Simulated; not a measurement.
# Tm2H2, PBE +U: a self-consistent calculation at fixed positions

Program: an electronic-structure code (development build), plane waves with its own PAW datasets. The cell is a known structure type with other elements put in, at an estimated volume. It was generated, and needn't be a real material.

## Input

Lengths are in Å, energies in eV and positions fractional. Keys for the starting density, mixing and convergence are left out.

```yaml
crystal:
  lattice:
    - [2.40379003, 4.80758006, 2.40379003]
    - [2.40379003, 0.0, 2.40379003]
    - [-2.40379003, 0.0, 2.40379003]
  atoms:
    - { symbol: Tm, position: [0.0, 0.0, 0.0], spin: 2.0 }
    - { symbol: Tm, position: [0.5, 0.0, 0.5], spin: 2.0 }
    - { symbol: H, position: [0.0, 0.5, 0.5] }
    - { symbol: H, position: [0.5, 0.5, 0.0] }
kpoints:
  mp_grid: { grid: [4, 6, 5], shift: [0.5, 0.5, 0.0] }
magnetization:
  spin_polarized: true
scf:
  occupations: { method: fermi_dirac }
hamiltonian:
  pseudopotentials: { kind: paw }
  xc: pbe
  hubbard:
    projectors: all-electron-ortho-atomic
    sites: [{ species: Tm, l: f, u_eff: 3.59 }]
basis:
  ecutwfc: 420
```

## Result

- Free energy: -25854.9814 eV per cell, -6463.7453 eV per atom (its zero depends on the PAW datasets)
- Energy extrapolated to zero smearing: -25854.9369 eV per cell
- Valence electrons: 48
- k-points at the start of the run: 60 (the crystal's symmetry wasn't imposed)
- Spin: collinear
- Total spin moment of the cell: about 2.1 μB

Electrons near each atom are the smooth valence density's integral over a sphere (radii in Å: Tm 1.40, H 0.66). The spheres may overlap, only waves up to 11 Å⁻¹ are summed, and the values aren't ionic charges. The spin moments are the program's own, from other spheres that don't overlap.

| Atom | Electrons | Spin moment, μB |
|---|---|---|
| Tm 1 | 21.03 | 1.08 |
| Tm 2 | 21.03 | 1.08 |
| H 3 | 0.66 | 0.00 |
| H 4 | 0.66 | 0.00 |

Long-wave Fourier components of the smooth valence density, as its integral over the cell times exp(-iG·r), in electrons:

| h k l | d, Å | Re | Im |
|---|---|---|---|
| 0 1 0 | 2.776 | 28.9 | 0.00 |
| 1 0 1 | 2.776 | 28.9 | 0.00 |
| 1 0 -1 | 2.776 | 28.9 | 0.00 |
| 2 1 0 | 2.776 | 28.9 | 0.00 |
| 1 1 1 | 2.404 | 28.6 | 0.00 |
| 1 1 -1 | 2.404 | 28.6 | 0.00 |
| 2 0 0 | 2.404 | 28.6 | 0.00 |
| 1 -1 0 | 1.963 | -0.03 | 0.00 |
| 2 0 1 | 1.963 | 0.03 | 0.00 |
| 2 0 -1 | 1.963 | 0.03 | 0.00 |
| 3 1 0 | 1.963 | -0.03 | 0.00 |
| 0 0 2 | 1.700 | 20.2 | 0.00 |
| 1 -1 1 | 1.700 | 20.2 | 0.00 |
| 1 -1 -1 | 1.700 | 20.2 | 0.00 |

This state isn't known to be the ground state. An open f shell has many self-consistent states, and a run often ends in a higher one.
